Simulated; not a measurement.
# H6Cs2Be2, a composed functional: a self-consistent calculation at fixed positions

Program: an electronic-structure code (development build), plane waves with its own PAW datasets. The cell is strained, with displaced atoms. It was generated, and needn't be a real material.

## Input

Lengths are in Å, energies in eV and positions fractional. Keys for the starting density, mixing and convergence are left out.

```yaml
crystal:
  lattice:
    - [5.034216, 0.003012, 0.008292]
    - [0.003508, 5.833741, 0.013962]
    - [-2.378453, 0.016122, 7.358169]
  atoms:
    - { symbol: H, position: [0.900062, 0.23284, 0.645375] }
    - { symbol: H, position: [0.100421, 0.757749, 0.350726] }
    - { symbol: Cs, position: [0.167794, 0.737682, 0.754272] }
    - { symbol: Cs, position: [0.830025, 0.245385, 0.231957] }
    - { symbol: H, position: [0.724933, 0.444375, 0.83101] }
    - { symbol: H, position: [0.277241, 0.929884, 0.174738] }
    - { symbol: H, position: [0.281064, 0.545025, 0.157322] }
    - { symbol: H, position: [0.710404, 0.042803, 0.840811] }
    - { symbol: Be, position: [0.757319, 0.276925, 0.758583] }
    - { symbol: Be, position: [0.232749, 0.728158, 0.249225] }
kpoints:
  mp_grid: { grid: [4, 3, 3], shift: [0.5, 0.5, 0.5] }
magnetization:
  spin_polarized: false
scf:
  occupations: { method: fermi_dirac }
  lower_state_search: "off"
hamiltonian:
  pseudopotentials: { kind: paw }
  xc: { exchange: { b88: 0.35, slater: 0.65 }, correlation: lyp }
basis:
  ecutwfc: 420
```

## Result

- Free energy: -11317.4951 eV per cell, -1131.7495 eV per atom (its zero depends on the PAW datasets)
- Energy extrapolated to zero smearing: -11317.4951 eV per cell
- Valence electrons: 28
- k-points at the start of the run: 18
- Spin: not polarised

Electrons near each atom are the smooth valence density's integral over a sphere (radii in Å: H 0.66, Cs 1.40, Be 1.31). The spheres may overlap, only waves up to 11 Å⁻¹ are summed, and the values aren't ionic charges.

| Atom | Electrons |
|---|---|
| H 1 | 0.71 |
| H 2 | 0.77 |
| Cs 3 | 6.66 |
| Cs 4 | 6.66 |
| H 5 | 0.78 |
| H 6 | 0.69 |
| H 7 | 0.70 |
| H 8 | 0.63 |
| Be 9 | 2.48 |
| Be 10 | 2.61 |

Long-wave Fourier components of the smooth valence density, as its integral over the cell times exp(-iG·r), in electrons:

| h k l | d, Å | Re | Im |
|---|---|---|---|
| 0 0 1 | 7.362 | 2.04 | -0.01 |
| 0 1 0 | 5.834 | -0.56 | 0.10 |
| 1 0 0 | 4.793 | 6.57 | 0.02 |
| 1 0 -1 | 4.733 | -4.08 | 0.51 |
| 0 1 1 | 4.583 | -6.00 | -1.04 |
| 0 1 -1 | 4.562 | 5.72 | 0.11 |
| 1 1 0 | 3.708 | 11.3 | 0.53 |
| 1 -1 0 | 3.699 | -11.5 | 0.32 |
| 0 0 2 | 3.681 | -12.4 | -0.61 |
| 1 -1 -1 | 3.676 | -3.53 | 0.43 |
| 1 1 -1 | 3.675 | 3.35 | 0.34 |
| 1 0 1 | 3.550 | 0.35 | 0.32 |
| 1 0 -2 | 3.478 | -2.77 | 0.49 |
| 0 1 2 | 3.120 | -1.08 | -0.12 |

This state isn't known to be the ground state.
